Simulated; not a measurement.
# LaFeGe3, RPBE: a self-consistent calculation at fixed positions

Program: an electronic-structure code (development build), plane waves with its own PAW datasets. The cell is a slab in vacuum. It was generated, and needn't be a real material.

## Input

Lengths are in Å, energies in eV and positions fractional. Keys for the starting density, mixing and convergence are left out.

```yaml
crystal:
  lattice:
    - [4.351133, 0.0, 0.0]
    - [2.172347, -8.284343, 0.0]
    - [0.0, 0.0, 14.142028]
  atoms:
    - { symbol: La, position: [0.135488, 0.778205, 0.097873] }
    - { symbol: Fe, position: [0.844408, 0.466085, 0.088] }
    - { symbol: Ge, position: [0.457474, 0.043751, 0.045858] }
    - { symbol: Ge, position: [0.307348, 0.362956, 0.048794] }
    - { symbol: Ge, position: [0.898814, 0.165255, 0.143024] }
kpoints:
  mp_grid: { grid: [4, 2, 1], shift: [0.0, 0.5, 0.0] }
magnetization:
  spin_polarized: false
scf:
  occupations: { method: cold, width: 0.0735 }
  lower_state_search: "off"
hamiltonian:
  pseudopotentials: { kind: paw }
  xc: rpbe
basis:
  ecutwfc: 420
```

## Result

- Free energy: -23643.2251 eV per cell, -4728.6450 eV per atom (its zero depends on the PAW datasets)
- Energy extrapolated to zero smearing: -23643.2248 eV per cell
- Valence electrons: 69
- k-points at the start of the run: 4
- Spin: not polarised

Electrons near each atom are the smooth valence density's integral over a sphere (radii in Å: La 1.40, Fe 1.40, Ge 1.40). The spheres may overlap, only waves up to 11 Å⁻¹ are summed, and the values aren't ionic charges.

| Atom | Electrons |
|---|---|
| La 1 | 8.14 |
| Fe 2 | 15.63 |
| Ge 3 | 12.75 |
| Ge 4 | 13.08 |
| Ge 5 | 12.64 |

Long-wave Fourier components of the smooth valence density, as its integral over the cell times exp(-iG·r), in electrons:

| h k l | d, Å | Re | Im |
|---|---|---|---|
| 0 0 1 | 14.142 | 56.6 | -33.0 |
| 0 1 0 | 8.284 | -2.50 | -19.2 |
| 0 1 1 | 7.148 | -12.6 | -14.6 |
| 0 1 -1 | 7.148 | 6.21 | -16.0 |
| 0 0 2 | 7.071 | 28.2 | -48.7 |
| 0 1 2 | 5.378 | -16.7 | -3.43 |
| 0 1 -2 | 5.378 | 9.13 | -10.0 |
| 0 0 3 | 4.714 | 1.03 | -44.0 |
| 1 0 0 | 4.209 | 5.71 | -0.28 |
| 1 1 0 | 4.208 | -6.31 | -3.79 |
| 0 2 0 | 4.142 | 9.20 | 3.08 |
| 0 1 3 | 4.097 | -11.7 | 7.09 |
| 0 1 -3 | 4.097 | 8.28 | -6.72 |
| 1 0 1 | 4.034 | 5.37 | -11.8 |

This state isn't known to be the ground state.
